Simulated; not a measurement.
# Sr2MoMgO6, PBE: a self-consistent calculation at fixed positions

Program: an electronic-structure code (development build), plane waves with its own PAW datasets. The cell is disordered. It was generated, and needn't be a real material.

## Input

Lengths are in Å, energies in eV and positions fractional. Keys for the starting density, mixing and convergence are left out.

```yaml
crystal:
  lattice:
    - [4.984004, -0.676138, -0.095831]
    - [-0.983716, 5.672404, -0.483764]
    - [0.256812, -0.763814, 4.87941]
  atoms:
    - { symbol: Sr, position: [0.438083, 0.648211, 0.316915] }
    - { symbol: Sr, position: [0.01548, 0.05067, 0.607729] }
    - { symbol: Mo, position: [0.467799, 0.962014, 0.905115] }
    - { symbol: Mg, position: [0.587061, 0.229041, 0.430531] }
    - { symbol: O, position: [0.519657, 0.519779, 0.76469] }
    - { symbol: O, position: [0.188673, 0.493399, 0.86227] }
    - { symbol: O, position: [0.069281, 0.777176, 0.090378] }
    - { symbol: O, position: [0.057143, 0.671064, 0.722904] }
    - { symbol: O, position: [0.914054, 0.591939, 0.30464] }
    - { symbol: O, position: [0.993026, 0.307938, 0.256319] }
kpoints:
  mp_grid: { grid: [4, 4, 4], shift: [0.0, 0.0, 0.5] }
magnetization:
  spin_polarized: false
scf:
  occupations: { method: fermi_dirac }
  lower_state_search: "off"
hamiltonian:
  pseudopotentials: { kind: paw }
  xc: pbe
basis:
  ecutwfc: 420
```

## Result

- Free energy: -17355.9417 eV per cell, -1735.5942 eV per atom (its zero depends on the PAW datasets)
- Energy extrapolated to zero smearing: -17355.7973 eV per cell
- Valence electrons: 80
- k-points at the start of the run: 32
- Spin: not polarised

Electrons near each atom are the smooth valence density's integral over a sphere (radii in Å: Sr 1.40, Mo 1.40, Mg 1.40, O 0.95). The spheres may overlap, only waves up to 11 Å⁻¹ are summed, and the values aren't ionic charges.

| Atom | Electrons |
|---|---|
| Sr 1 | 8.28 |
| Sr 2 | 8.26 |
| Mo 3 | 12.54 |
| Mg 4 | 9.30 |
| O 5 | 5.49 |
| O 6 | 5.50 |
| O 7 | 5.50 |
| O 8 | 5.49 |
| O 9 | 5.51 |
| O 10 | 5.49 |

Long-wave Fourier components of the smooth valence density, as its integral over the cell times exp(-iG·r), in electrons:

| h k l | d, Å | Re | Im |
|---|---|---|---|
| 0 1 0 | 5.354 | -4.08 | 6.18 |
| 1 0 0 | 4.799 | -1.03 | -6.51 |
| 0 0 1 | 4.796 | -1.60 | 1.76 |
| 1 -1 0 | 4.252 | -13.4 | -1.60 |
| 0 1 -1 | 4.090 | 5.90 | 4.92 |
| 1 -1 1 | 3.491 | -8.67 | 6.96 |
| 1 0 -1 | 3.428 | -8.06 | -4.59 |
| 1 0 1 | 3.358 | 5.43 | -12.7 |
| 0 1 1 | 3.212 | -1.17 | 14.7 |
| 1 1 0 | 3.142 | 2.64 | 5.32 |
| 1 -1 -1 | 2.942 | -5.07 | -0.19 |
| 1 1 -1 | 2.835 | -5.30 | -1.82 |
| 1 -2 0 | 2.702 | -7.50 | -3.12 |
| 0 2 0 | 2.677 | 2.30 | -8.47 |

This state isn't known to be the ground state.
